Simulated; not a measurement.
# F6CsBr, r2SCAN: a self-consistent calculation at fixed positions

Program: an electronic-structure code (development build), plane waves with its own PAW datasets. The cell matches entry 1541189 of the Crystallography Open Database, at 0.997 times its volume per atom.

## Input

Lengths are in Å, energies in eV and positions fractional. Keys for the starting density, mixing and convergence are left out.

```yaml
crystal:
  lattice:
    - [5.222269, 0.0, 0.0]
    - [-0.591264, 5.188689, 0.0]
    - [-0.591264, -0.66247, 5.146228]
  atoms:
    - { symbol: F, position: [0.0778, 0.8089, 0.7042] }
    - { symbol: F, position: [0.7042, 0.0778, 0.8089] }
    - { symbol: F, position: [0.8089, 0.7042, 0.0778] }
    - { symbol: F, position: [0.9222, 0.1911, 0.2958] }
    - { symbol: F, position: [0.2958, 0.9222, 0.1911] }
    - { symbol: F, position: [0.1911, 0.2958, 0.9222] }
    - { symbol: Cs, position: [0.5, 0.5, 0.5] }
    - { symbol: Br, position: [0.0, 0.0, 0.0] }
kpoints:
  mp_grid: { grid: [4, 4, 4], shift: [0.5, 0.5, 0.5] }
magnetization:
  spin_polarized: false
scf:
  occupations: { method: fermi_dirac, width: 0.1331 }
  lower_state_search: "off"
hamiltonian:
  pseudopotentials: { kind: paw }
  xc: r2scan
basis:
  ecutwfc: 500
```

## Result

- Free energy: -13332.5749 eV per cell, -1666.5719 eV per atom (its zero depends on the PAW datasets)
- Energy extrapolated to zero smearing: -13332.5749 eV per cell
- Valence electrons: 58
- k-points at the start of the run: 12
- Spin: not polarised

Electrons near each atom are the smooth valence density's integral over a sphere (radii in Å: F 0.96, Cs 1.40, Br 1.40). The spheres may overlap, only waves up to 11 Å⁻¹ are summed, and the values aren't ionic charges.

| Atom | Electrons |
|---|---|
| F 1 | 6.71 |
| F 2 | 6.71 |
| F 3 | 6.71 |
| F 4 | 6.71 |
| F 5 | 6.71 |
| F 6 | 6.71 |
| Cs 7 | 6.69 |
| Br 8 | 7.49 |

Long-wave Fourier components of the smooth valence density, as its integral over the cell times exp(-iG·r), in electrons:

| h k l | d, Å | Re | Im |
|---|---|---|---|
| 0 1 0 | 5.146 | 11.1 | 0.00 |
| 0 0 1 | 5.146 | 11.1 | 0.00 |
| 1 0 0 | 5.146 | 11.1 | 0.00 |
| 0 1 -1 | 3.896 | 7.64 | 0.00 |
| 1 0 -1 | 3.896 | 7.64 | 0.00 |
| 1 -1 0 | 3.896 | 7.64 | 0.00 |
| 0 1 1 | 3.427 | 6.22 | 0.00 |
| 1 0 1 | 3.427 | 6.22 | 0.00 |
| 1 1 0 | 3.427 | 6.22 | 0.00 |
| 1 1 -1 | 3.106 | 4.52 | 0.00 |
| 1 -1 -1 | 3.106 | 4.52 | 0.00 |
| 1 -1 1 | 3.106 | 4.52 | 0.00 |
| 1 1 1 | 2.652 | -26.0 | 0.00 |
| 0 2 0 | 2.573 | -6.40 | 0.00 |

This state isn't known to be the ground state.
